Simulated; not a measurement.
# Bi2Ba2Ag2SrCd2Sb2, a composed functional: a self-consistent calculation at fixed positions

Program: an electronic-structure code (development build), plane waves with its own PAW datasets. The cell is a stack of two films. It was generated, and needn't be a real material.

## Input

Lengths are in Å, energies in eV and positions fractional. Keys for the starting density, mixing and convergence are left out.

```yaml
crystal:
  lattice:
    - [8.469985, -0.369056, -0.085607]
    - [-0.210149, 4.770783, -0.045497]
    - [-0.092974, -0.086775, 9.582457]
  atoms:
    - { symbol: Bi, position: [0.412068, 0.379815, 0.421627] }
    - { symbol: Bi, position: [0.922433, 0.357235, 0.112252] }
    - { symbol: Ba, position: [0.943181, 0.410243, 0.432943] }
    - { symbol: Ba, position: [0.414423, 0.395106, 0.094621] }
    - { symbol: Ag, position: [0.681804, 0.887723, 0.250261] }
    - { symbol: Ag, position: [0.178862, 0.874278, 0.264211] }
    - { symbol: Sr, position: [0.518172, 0.423649, 0.731819] }
    - { symbol: Cd, position: [0.143717, 0.915087, 0.848988] }
    - { symbol: Cd, position: [0.876215, 0.883729, 0.605732] }
    - { symbol: Sb, position: [0.766883, 0.942913, 0.880172] }
    - { symbol: Sb, position: [0.241377, 0.93891, 0.588321] }
kpoints:
  mp_grid: { grid: [2, 4, 2], shift: [0.0, 0.0, 0.0] }
magnetization:
  spin_polarized: false
scf:
  occupations: { method: fermi_dirac }
  lower_state_search: "off"
hamiltonian:
  pseudopotentials: { kind: paw }
  xc: { exchange: { b88: 0.1, pbe: 0.9 }, correlation: pbe }
basis:
  ecutwfc: 420
```

## Result

- Free energy: -84921.9233 eV per cell, -7720.1748 eV per atom (its zero depends on the PAW datasets)
- Energy extrapolated to zero smearing: -84921.8207 eV per cell
- Valence electrons: 168
- k-points at the start of the run: 12
- Spin: not polarised

Electrons near each atom are the smooth valence density's integral over a sphere (radii in Å: Bi 1.40, Ba 1.40, Ag 1.40, Sr 1.40, Cd 1.40, Sb 1.40). The spheres may overlap, only waves up to 11 Å⁻¹ are summed, and the values aren't ionic charges.

| Atom | Electrons |
|---|---|
| Bi 1 | 12.88 |
| Bi 2 | 12.76 |
| Ba 3 | 7.46 |
| Ba 4 | 7.37 |
| Ag 5 | 17.88 |
| Ag 6 | 17.92 |
| Sr 7 | 8.03 |
| Cd 8 | 18.68 |
| Cd 9 | 18.84 |
| Sb 10 | 13.04 |
| Sb 11 | 13.13 |

Long-wave Fourier components of the smooth valence density, as its integral over the cell times exp(-iG·r), in electrons:

| h k l | d, Å | Re | Im |
|---|---|---|---|
| 0 0 1 | 9.580 | -10.7 | -7.15 |
| 1 0 0 | 8.444 | 20.1 | -2.58 |
| 1 0 -1 | 6.402 | 2.92 | -0.26 |
| 1 0 1 | 6.269 | 4.16 | 17.2 |
| 0 0 2 | 4.790 | -19.3 | -0.59 |
| 0 1 0 | 4.756 | 41.1 | 23.3 |
| 1 -1 0 | 4.309 | 24.9 | -16.5 |
| 0 1 -1 | 4.294 | 6.06 | -20.8 |
| 0 1 1 | 4.227 | -6.84 | 10.6 |
| 2 0 0 | 4.222 | -21.7 | 3.23 |
| 1 0 -2 | 4.204 | -5.60 | 6.43 |
| 1 0 2 | 4.129 | 13.7 | -7.43 |
| 1 1 0 | 3.997 | 23.2 | 14.9 |
| 1 -1 1 | 3.941 | 4.45 | 30.0 |

This state isn't known to be the ground state.
